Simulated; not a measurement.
# Ga4Zr2, PBE0: a self-consistent calculation at fixed positions

Program: an electronic-structure code (development build), plane waves with its own PAW datasets. The cell is strained, with displaced atoms. It was generated, and needn't be a real material.

## Input

Lengths are in Å, energies in eV and positions fractional. Keys for the starting density, mixing and convergence are left out.

```yaml
crystal:
  lattice:
    - [0.016769, 4.021832, -0.001138]
    - [6.45068, -1.983848, -0.015922]
    - [0.010546, 0.001175, -4.146416]
  atoms:
    - { symbol: Ga, position: [0.013212, 0.996434, 0.02247] }
    - { symbol: Ga, position: [0.158509, 0.386267, 0.517086] }
    - { symbol: Ga, position: [0.804572, 0.623689, 0.532967] }
    - { symbol: Ga, position: [0.465973, 0.019079, 0.55669] }
    - { symbol: Zr, position: [0.378253, 0.727609, 0.001694] }
    - { symbol: Zr, position: [0.68314, 0.28346, 0.970808] }
kpoints:
  mp_grid: { grid: [3, 2, 3], shift: [0, 0, 0] }
magnetization:
  spin_polarized: false
scf:
  occupations: { method: fermi_dirac, width: 0.1182 }
hamiltonian:
  pseudopotentials: { kind: paw }
  xc: pbe0
basis:
  ecutwfc: 420
```

## Result

The hybrid ran on the mesh above. Its free energy and density were then corrected to a 5×3×4 mesh, by adding the change that a PBE run showed between the two meshes.

- Free energy: -23507.8304 eV per cell, -3917.9717 eV per atom (its zero depends on the PAW datasets)
- Valence electrons: 76
- k-points at the start of the run: 10
- Spin: not polarised

Electrons near each atom are the smooth valence density's integral over a sphere (radii in Å: Ga 1.40, Zr 1.40). The spheres may overlap, only waves up to 11 Å⁻¹ are summed, and the values aren't ionic charges.

| Atom | Electrons |
|---|---|
| Ga 1 | 12.31 |
| Ga 2 | 12.23 |
| Ga 3 | 12.20 |
| Ga 4 | 12.27 |
| Zr 5 | 10.08 |
| Zr 6 | 10.15 |

Long-wave Fourier components of the smooth valence density, as its integral over the cell times exp(-iG·r), in electrons:

| h k l | d, Å | Re | Im |
|---|---|---|---|
| 0 1 0 | 6.459 | 2.70 | -0.49 |
| 0 0 1 | 4.146 | -4.23 | 6.92 |
| 1 0 0 | 3.849 | 0.69 | -0.26 |
| 1 -1 0 | 3.831 | -4.30 | -1.86 |
| 0 1 1 | 3.497 | 13.6 | 0.71 |
| 0 1 -1 | 3.481 | 11.4 | 1.63 |
| 0 2 0 | 3.229 | 8.11 | -1.07 |
| 1 1 0 | 2.951 | -6.70 | -5.14 |
| 1 -2 0 | 2.927 | -5.18 | -8.99 |
| 1 0 1 | 2.824 | 1.68 | -2.13 |
| 1 0 -1 | 2.818 | 4.35 | 4.86 |
| 1 -1 -1 | 2.815 | 1.90 | 6.22 |
| 1 -1 1 | 2.812 | 6.34 | -1.87 |
| 0 2 1 | 2.554 | -8.12 | 3.77 |

This state isn't known to be the ground state.
